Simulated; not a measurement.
# Ni2Cr2Li2O8, PBE +U: a self-consistent calculation at fixed positions

Program: an electronic-structure code (development build), plane waves with its own PAW datasets. The cell is a known structure type with other elements put in, at an estimated volume. It was generated, and needn't be a real material.

## Input

Lengths are in Å, energies in eV and positions fractional. Keys for the starting density, mixing and convergence are left out.

```yaml
crystal:
  lattice:
    - [0.0, 5.73926793, 0.0]
    - [5.58319193, 0.0, 0.0]
    - [2.79159546, 2.86963397, -4.32173825]
  atoms:
    - { symbol: Ni, position: [0.625, 0.375, 0.25] }
    - { symbol: Ni, position: [0.375, 0.625, 0.75] }
    - { symbol: Cr, position: [0.0, 0.0, 0.0] }
    - { symbol: Cr, position: [0.5, 0.0, 0.0] }
    - { symbol: Li, position: [0.0, 0.0, 0.5] }
    - { symbol: Li, position: [0.0, 0.5, 0.5] }
    - { symbol: O, position: [0.25, 0.25, 0.5] }
    - { symbol: O, position: [0.75, 0.25, 0.5] }
    - { symbol: O, position: [0.75, 0.75, 0.5] }
    - { symbol: O, position: [0.25, 0.75, 0.5] }
    - { symbol: O, position: [0.25, 0.25, 0.0] }
    - { symbol: O, position: [0.25, 0.75, 0.0] }
    - { symbol: O, position: [0.75, 0.25, 0.0] }
    - { symbol: O, position: [0.75, 0.75, 0.0] }
kpoints:
  mp_grid: { grid: [4, 4, 4], shift: [0.0, 0.0, 0.0] }
magnetization:
  spin_polarized: true
scf:
  occupations: { method: tetrahedron }
hamiltonian:
  pseudopotentials: { kind: paw }
  xc: pbe
  hubbard:
    projectors: all-electron-ortho-atomic
    sites:
      - { species: Cr, l: d, u_eff: 6.34 }
      - { species: Ni, l: d, u_eff: 1.79 }
basis:
  ecutwfc: 420
```

## Result

- Free energy: -23372.1549 eV per cell, -1669.4396 eV per atom (its zero depends on the PAW datasets)
- Valence electrons: 118
- k-points at the start of the run: 18
- Spin: collinear
- Total spin moment of the cell: about -1.9 μB

Electrons near each atom are the smooth valence density's integral over a sphere (radii in Å: Ni 1.38, Cr 1.40, Li 1.40, O 0.95). The spheres may overlap, only waves up to 11 Å⁻¹ are summed, and the values aren't ionic charges. The spin moments are the program's own, from other spheres that don't overlap.

| Atom | Electrons | Spin moment, μB |
|---|---|---|
| Ni 1 | 18.98 | -1.84 |
| Ni 2 | 18.98 | -1.84 |
| Cr 3 | 13.63 | 2.53 |
| Cr 4 | 13.63 | 2.53 |
| Li 5 | 3.66 | -0.01 |
| Li 6 | 3.66 | -0.01 |
| O 7 | 5.61 | -0.55 |
| O 8 | 5.61 | -0.55 |
| O 9 | 5.61 | -0.55 |
| O 10 | 5.61 | -0.55 |
| O 11 | 5.75 | -0.32 |
| O 12 | 5.75 | -0.32 |
| O 13 | 5.75 | -0.32 |
| O 14 | 5.75 | -0.32 |

Long-wave Fourier components of the smooth valence density, as its integral over the cell times exp(-iG·r), in electrons:

| h k l | d, Å | Re | Im |
|---|---|---|---|
| 1 0 0 | 4.781 | -17.4 | 0.00 |
| 1 0 1 | 4.781 | 17.4 | 0.00 |
| 0 1 0 | 4.690 | 0.75 | 0.00 |
| 0 1 1 | 4.690 | 0.75 | 0.00 |
| 0 0 1 | 4.322 | 17.6 | 0.00 |
| 1 -1 1 | 2.936 | -26.3 | 0.00 |
| 1 1 0 | 2.936 | 26.3 | 0.00 |
| 1 1 2 | 2.936 | -26.3 | 0.00 |
| 1 -1 -1 | 2.936 | 26.3 | 0.00 |
| 2 0 1 | 2.870 | -12.0 | 0.00 |
| 0 2 1 | 2.792 | 39.5 | 0.00 |
| 1 0 2 | 2.575 | 20.9 | 0.00 |
| 1 0 -1 | 2.575 | -20.9 | 0.00 |
| 0 1 2 | 2.560 | 34.1 | 0.00 |

This state isn't known to be the ground state.
